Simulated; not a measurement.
# Mo4Te8, PBE: a self-consistent calculation at fixed positions

Program: an electronic-structure code (development build), plane waves with its own PAW datasets. The cell is strained, with displaced atoms. It was generated, and needn't be a real material.

## Input

Lengths are in Å, energies in eV and positions fractional. Keys for the starting density, mixing and convergence are left out.

```yaml
crystal:
  lattice:
    - [5.341387, 3.02005, -0.053087]
    - [-1.787842, 3.032833, 0.014582]
    - [1.642511, 3.015742, 14.095525]
  atoms:
    - { symbol: Mo, position: [0.009047, 0.316722, 0.265393] }
    - { symbol: Mo, position: [0.515432, 0.883249, 0.250761] }
    - { symbol: Mo, position: [0.416037, 0.100131, 0.739341] }
    - { symbol: Mo, position: [0.952941, 0.596667, 0.750275] }
    - { symbol: Te, position: [0.40535, 0.666109, 0.624356] }
    - { symbol: Te, position: [0.854253, 0.155524, 0.63067] }
    - { symbol: Te, position: [0.298534, 0.936222, 0.124327] }
    - { symbol: Te, position: [0.785193, 0.375309, 0.115713] }
    - { symbol: Te, position: [0.233283, 0.604224, 0.887702] }
    - { symbol: Te, position: [0.688038, 0.952292, 0.874582] }
    - { symbol: Te, position: [0.082517, 0.793663, 0.387987] }
    - { symbol: Te, position: [0.638521, 0.343825, 0.379809] }
kpoints:
  mp_grid: { grid: [3, 5, 2], shift: [0.5, 0.0, 0.5] }
magnetization:
  spin_polarized: false
scf:
  occupations: { method: fermi_dirac }
  lower_state_search: "off"
hamiltonian:
  pseudopotentials: { kind: paw }
  xc: pbe
basis:
  ecutwfc: 420
```

## Result

- Free energy: -75662.5123 eV per cell, -6305.2094 eV per atom (its zero depends on the PAW datasets)
- Energy extrapolated to zero smearing: -75662.4677 eV per cell
- Valence electrons: 184
- k-points at the start of the run: 15
- Spin: not polarised

Electrons near each atom are the smooth valence density's integral over a sphere (radii in Å: Mo 1.40, Te 1.40). The spheres may overlap, only waves up to 11 Å⁻¹ are summed, and the values aren't ionic charges.

| Atom | Electrons |
|---|---|
| Mo 1 | 12.74 |
| Mo 2 | 12.64 |
| Mo 3 | 12.95 |
| Mo 4 | 12.64 |
| Te 5 | 14.45 |
| Te 6 | 14.27 |
| Te 7 | 14.21 |
| Te 8 | 14.11 |
| Te 9 | 14.16 |
| Te 10 | 14.17 |
| Te 11 | 14.27 |
| Te 12 | 14.26 |

Long-wave Fourier components of the smooth valence density, as its integral over the cell times exp(-iG·r), in electrons:

| h k l | d, Å | Re | Im |
|---|---|---|---|
| 0 0 1 | 14.113 | -1.62 | 1.46 |
| 0 0 2 | 7.056 | -43.0 | 0.62 |
| 1 0 0 | 6.016 | -3.66 | 4.15 |
| 1 0 1 | 5.973 | -1.13 | -8.85 |
| 1 0 -1 | 5.179 | -6.32 | -0.39 |
| 1 0 2 | 5.099 | -0.03 | 6.37 |
| 0 0 3 | 4.704 | 6.95 | -3.51 |
| 1 0 -2 | 4.190 | 0.53 | -6.04 |
| 1 0 3 | 4.119 | 5.67 | -4.71 |
| 0 0 4 | 3.528 | -48.7 | 5.41 |
| 0 1 1 | 3.496 | -6.20 | 3.21 |
| 0 1 0 | 3.489 | 4.44 | 5.62 |
| 1 0 -3 | 3.396 | 1.41 | 10.8 |
| 1 0 4 | 3.343 | 10.4 | -8.45 |

This state isn't known to be the ground state.
